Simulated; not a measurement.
# SnBr6YNa2, PBE: a self-consistent calculation at fixed positions

Program: an electronic-structure code (development build), plane waves with its own PAW datasets. The cell is a known structure type with other elements put in, then strained and with its atoms displaced. It was generated, and needn't be a real material.

## Input

Lengths are in Å, energies in eV and positions fractional. Keys for the starting density, mixing and convergence are left out.

```yaml
crystal:
  lattice:
    - [-0.074226, 5.413244, 5.482147]
    - [5.327944, -0.024114, 5.432035]
    - [5.272835, 5.308023, 0.030995]
  atoms:
    - { symbol: Sn, position: [0.476832, 0.549592, 0.476666] }
    - { symbol: Br, position: [0.77738, 0.249392, 0.253084] }
    - { symbol: Br, position: [0.256335, 0.735613, 0.224323] }
    - { symbol: Br, position: [0.236234, 0.755944, 0.766789] }
    - { symbol: Br, position: [0.731812, 0.294309, 0.73773] }
    - { symbol: Br, position: [0.271123, 0.223665, 0.748744] }
    - { symbol: Br, position: [0.778704, 0.752197, 0.251154] }
    - { symbol: "Y", position: [0.9842, 0.019246, 0.003772] }
    - { symbol: Na, position: [0.181084, 0.239526, 0.286857] }
    - { symbol: Na, position: [0.794695, 0.823646, 0.707118] }
kpoints:
  mp_grid: { grid: [3, 3, 3], shift: [0.5, 0.0, 0.5] }
magnetization:
  spin_polarized: false
scf:
  occupations: { method: fermi_dirac }
  lower_state_search: "off"
hamiltonian:
  pseudopotentials: { kind: paw }
  xc: pbe
basis:
  ecutwfc: 420
```

## Result

- Free energy: -29555.0166 eV per cell, -2955.5017 eV per atom (its zero depends on the PAW datasets)
- Energy extrapolated to zero smearing: -29554.9475 eV per cell
- Valence electrons: 85
- k-points at the start of the run: 14
- Spin: not polarised

Electrons near each atom are the smooth valence density's integral over a sphere (radii in Å: Sn 1.40, Br 1.40, Y 1.40, Na 1.40). The spheres may overlap, only waves up to 11 Å⁻¹ are summed, and the values aren't ionic charges.

| Atom | Electrons |
|---|---|
| Sn 1 | 12.23 |
| Br 2 | 6.20 |
| Br 3 | 6.21 |
| Br 4 | 6.19 |
| Br 5 | 6.15 |
| Br 6 | 6.14 |
| Br 7 | 6.19 |
| Y 8 | 9.11 |
| Na 9 | 8.09 |
| Na 10 | 8.08 |

Long-wave Fourier components of the smooth valence density, as its integral over the cell times exp(-iG·r), in electrons:

| h k l | d, Å | Re | Im |
|---|---|---|---|
| 1 0 0 | 6.305 | 3.49 | -0.58 |
| 0 1 0 | 6.228 | 0.72 | 1.97 |
| 1 1 1 | 6.189 | -6.53 | 0.52 |
| 0 0 1 | 6.142 | -6.05 | -1.94 |
| 1 1 0 | 5.441 | 17.7 | -0.89 |
| 1 0 1 | 5.371 | 14.3 | -2.08 |
| 0 1 1 | 5.336 | 14.5 | 1.66 |
| 2 1 1 | 3.851 | 18.8 | 1.08 |
| 1 -1 0 | 3.832 | 20.8 | 6.90 |
| 1 0 -1 | 3.816 | 19.8 | 1.96 |
| 1 2 1 | 3.804 | 18.2 | -6.73 |
| 0 1 -1 | 3.794 | 19.4 | -6.10 |
| 1 1 2 | 3.741 | 22.3 | -1.03 |
| 2 1 0 | 3.295 | -13.4 | 1.25 |

This state isn't known to be the ground state.
